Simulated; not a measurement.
# Bi2GdNi2, r2SCAN: a self-consistent calculation at fixed positions

Program: an electronic-structure code (development build), plane waves with its own PAW datasets. The cell is a known structure type with other elements put in, at an estimated volume. It was generated, and needn't be a real material.

## Input

Lengths are in Å, energies in eV and positions fractional. Keys for the starting density, mixing and convergence are left out.

```yaml
crystal:
  lattice:
    - [0.0, 4.358763, 0.0]
    - [4.358763, 0.0, 0.0]
    - [2.179381, 2.179381, -5.026024]
  atoms:
    - { symbol: Bi, position: [0.375, 0.375, 0.25] }
    - { symbol: Bi, position: [0.625, 0.625, 0.75] }
    - { symbol: Gd, position: [0.0, 0.0, 0.0] }
    - { symbol: Ni, position: [0.75, 0.25, 0.5] }
    - { symbol: Ni, position: [0.25, 0.75, 0.5] }
kpoints:
  mp_grid: { grid: [5, 5, 4], shift: [0.5, 0.5, 0.0] }
magnetization:
  spin_polarized: false
scf:
  occupations: { method: fermi_dirac }
  lower_state_search: standard
hamiltonian:
  pseudopotentials: { kind: paw }
  xc: r2scan
basis:
  ecutwfc: 500
```

## Result

- Free energy: -45850.9281 eV per cell, -9170.1856 eV per atom (its zero depends on the PAW datasets)
- Energy extrapolated to zero smearing: -45850.8642 eV per cell
- Valence electrons: 84
- k-points at the start of the run: 33
- Spin: not polarised

Electrons near each atom are the smooth valence density's integral over a sphere (radii in Å: Bi 1.40, Gd 1.40, Ni 1.38). The spheres may overlap, only waves up to 11 Å⁻¹ are summed, and the values aren't ionic charges.

| Atom | Electrons |
|---|---|
| Bi 1 | 13.35 |
| Bi 2 | 13.35 |
| Gd 3 | 15.88 |
| Ni 4 | 17.92 |
| Ni 5 | 17.92 |

Long-wave Fourier components of the smooth valence density, as its integral over the cell times exp(-iG·r), in electrons:

| h k l | d, Å | Re | Im |
|---|---|---|---|
| 0 0 1 | 5.026 | -18.1 | 0.00 |
| 0 1 0 | 3.999 | -1.51 | 0.00 |
| 0 1 1 | 3.999 | -1.51 | 0.00 |
| 1 0 0 | 3.999 | -1.51 | 0.00 |
| 1 0 1 | 3.999 | -1.51 | 0.00 |
| 1 1 1 | 3.082 | -0.75 | 0.00 |
| 1 -1 0 | 3.082 | -0.75 | 0.00 |
| 0 1 -1 | 2.656 | 19.1 | 0.00 |
| 1 0 -1 | 2.656 | 19.1 | 0.00 |
| 0 1 2 | 2.656 | 19.1 | 0.00 |
| 1 0 2 | 2.656 | 19.1 | 0.00 |
| 1 1 0 | 2.627 | 34.9 | 0.00 |
| 1 1 2 | 2.627 | 34.9 | 0.00 |
| 1 -1 1 | 2.627 | 34.9 | 0.00 |

This state isn't known to be the ground state.
